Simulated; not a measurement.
# GeAg2S4Ba, a composed functional: a self-consistent calculation at fixed positions

Program: an electronic-structure code (development build), plane waves with its own PAW datasets. The cell matches entry 7209358 of the Crystallography Open Database, at 1.040 times its volume per atom.

## Input

Lengths are in Å, energies in eV and positions fractional. Keys for the starting density, mixing and convergence are left out.

```yaml
crystal:
  lattice:
    - [-3.45846172, 3.45846172, 4.0607041]
    - [3.45846172, -3.45846172, 4.0607041]
    - [3.45846172, 3.45846172, -4.0607041]
  atoms:
    - { symbol: Ge, position: [0.5, 0.5, 0.0] }
    - { symbol: Ag, position: [0.75, 0.25, 0.5] }
    - { symbol: Ag, position: [0.25, 0.75, 0.5] }
    - { symbol: S, position: [0.5323, 0.5323, 0.3766] }
    - { symbol: S, position: [0.4677, 0.8443, 0.0] }
    - { symbol: S, position: [0.1557, 0.1557, 0.6234] }
    - { symbol: S, position: [0.8443, 0.4677, 0.0] }
    - { symbol: Ba, position: [0.0, 0.0, 0.0] }
kpoints:
  mp_grid: { grid: [4, 4, 4], shift: [0.0, 0.0, 0.0] }
magnetization:
  spin_polarized: false
scf:
  occupations: { method: fermi_dirac }
  lower_state_search: "off"
hamiltonian:
  pseudopotentials: { kind: paw }
  xc: { exchange: r2scan, correlation: pbe }
basis:
  ecutwfc: 500
```

## Result

- Free energy: -29104.6490 eV per cell, -3638.0811 eV per atom (its zero depends on the PAW datasets)
- Energy extrapolated to zero smearing: -29104.6490 eV per cell
- Valence electrons: 86
- k-points at the start of the run: 13
- Spin: not polarised

Electrons near each atom are the smooth valence density's integral over a sphere (radii in Å: Ge 1.40, Ag 1.40, S 1.32, Ba 1.40). The spheres may overlap, only waves up to 11 Å⁻¹ are summed, and the values aren't ionic charges.

| Atom | Electrons |
|---|---|
| Ge 1 | 13.29 |
| Ag 2 | 17.95 |
| Ag 3 | 17.95 |
| S 4 | 5.42 |
| S 5 | 5.42 |
| S 6 | 5.42 |
| S 7 | 5.42 |
| Ba 8 | 7.31 |

Long-wave Fourier components of the smooth valence density, as its integral over the cell times exp(-iG·r), in electrons:

| h k l | d, Å | Re | Im |
|---|---|---|---|
| 0 1 0 | 5.266 | -9.30 | 0.00 |
| 0 1 -1 | 5.266 | -9.30 | 0.00 |
| 1 0 0 | 5.266 | -9.30 | 0.00 |
| 1 0 -1 | 5.266 | -9.30 | 0.00 |
| 0 0 1 | 4.891 | -11.6 | 0.00 |
| 1 -1 0 | 4.891 | -11.6 | 0.00 |
| 1 1 -1 | 4.061 | -19.7 | 0.00 |
| 1 -1 1 | 3.458 | 32.9 | 0.00 |
| 1 -1 -1 | 3.458 | 32.9 | 0.00 |
| 0 2 -1 | 3.124 | 38.8 | 9.02 |
| 1 1 0 | 3.124 | 38.8 | -9.02 |
| 1 1 -2 | 3.124 | 38.8 | -9.02 |
| 2 0 -1 | 3.124 | 38.8 | 9.02 |
| 0 1 1 | 2.891 | -4.67 | 5.45 |

This state isn't known to be the ground state.
